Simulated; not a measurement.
# Ni6MnO8, a composed functional: a self-consistent calculation at fixed positions

Program: an electronic-structure code (development build), plane waves with its own PAW datasets. The cell is disordered. It was generated, and needn't be a real material.

## Input

Lengths are in Å, energies in eV and positions fractional. Keys for the starting density, mixing and convergence are left out.

```yaml
crystal:
  lattice:
    - [5.024106, 0.650957, 0.157684]
    - [-1.413682, 4.918713, 0.513984]
    - [-1.592953, 0.573216, 5.844133]
  atoms:
    - { symbol: Ni, position: [0.943434, 0.15251, 0.25279] }
    - { symbol: Ni, position: [0.658946, 0.086753, 0.876642] }
    - { symbol: Ni, position: [0.40406, 0.693228, 0.115055] }
    - { symbol: Ni, position: [0.429401, 0.19472, 0.213238] }
    - { symbol: Ni, position: [0.168109, 0.950726, 0.738467] }
    - { symbol: Ni, position: [0.380144, 0.390689, 0.545609] }
    - { symbol: Mn, position: [0.67057, 0.842818, 0.554557] }
    - { symbol: O, position: [0.90444, 0.507667, 0.83125] }
    - { symbol: O, position: [0.939862, 0.295316, 0.66196] }
    - { symbol: O, position: [0.228278, 0.869053, 0.429532] }
    - { symbol: O, position: [0.77187, 0.420868, 0.382001] }
    - { symbol: O, position: [0.067152, 0.554623, 0.278474] }
    - { symbol: O, position: [0.613975, 0.458389, 0.948339] }
    - { symbol: O, position: [0.827384, 0.779002, 0.15964] }
    - { symbol: O, position: [0.226389, 0.416973, 0.851566] }
kpoints:
  mp_grid: { grid: [4, 4, 3], shift: [0.0, 0.0, 0.0] }
magnetization:
  spin_polarized: false
scf:
  occupations: { method: fermi_dirac }
  lower_state_search: "off"
hamiltonian:
  pseudopotentials: { kind: paw }
  xc:
    exchange: { pbe: { weight: 1.0, kappa: 1.111, mu: 0.1314 } }
    correlation: lyp
basis:
  ecutwfc: 420
```

## Result

- Free energy: -43156.6404 eV per cell, -2877.1094 eV per atom (its zero depends on the PAW datasets)
- Energy extrapolated to zero smearing: -43156.2577 eV per cell
- Valence electrons: 171
- k-points at the start of the run: 26
- Spin: not polarised

Electrons near each atom are the smooth valence density's integral over a sphere (radii in Å: Ni 1.38, Mn 1.40, O 0.95). The spheres may overlap, only waves up to 11 Å⁻¹ are summed, and the values aren't ionic charges.

| Atom | Electrons |
|---|---|
| Ni 1 | 17.63 |
| Ni 2 | 17.68 |
| Ni 3 | 17.54 |
| Ni 4 | 17.66 |
| Ni 5 | 17.47 |
| Ni 6 | 17.48 |
| Mn 7 | 14.19 |
| O 8 | 5.44 |
| O 9 | 5.46 |
| O 10 | 5.47 |
| O 11 | 5.46 |
| O 12 | 5.50 |
| O 13 | 5.48 |
| O 14 | 5.48 |
| O 15 | 5.45 |

Long-wave Fourier components of the smooth valence density, as its integral over the cell times exp(-iG·r), in electrons:

| h k l | d, Å | Re | Im |
|---|---|---|---|
| 0 0 1 | 5.774 | -0.68 | -6.81 |
| 0 1 0 | 4.947 | 11.2 | -16.4 |
| 1 0 0 | 4.924 | -16.5 | -4.92 |
| 0 1 1 | 4.285 | -1.76 | 9.32 |
| 1 0 -1 | 4.152 | -6.18 | 2.64 |
| 1 -1 0 | 3.670 | 3.04 | 9.69 |
| 1 -1 -1 | 3.661 | -27.4 | 5.71 |
| 1 0 1 | 3.441 | -8.13 | 9.59 |
| 0 1 -1 | 3.385 | 7.50 | -4.39 |
| 1 1 0 | 3.334 | 10.4 | 7.21 |
| 1 1 1 | 2.926 | 4.20 | -2.32 |
| 0 0 2 | 2.887 | -21.9 | -9.40 |
| 1 1 -1 | 2.850 | 10.1 | 3.20 |
| 0 1 2 | 2.794 | -6.51 | 21.3 |

This state isn't known to be the ground state.
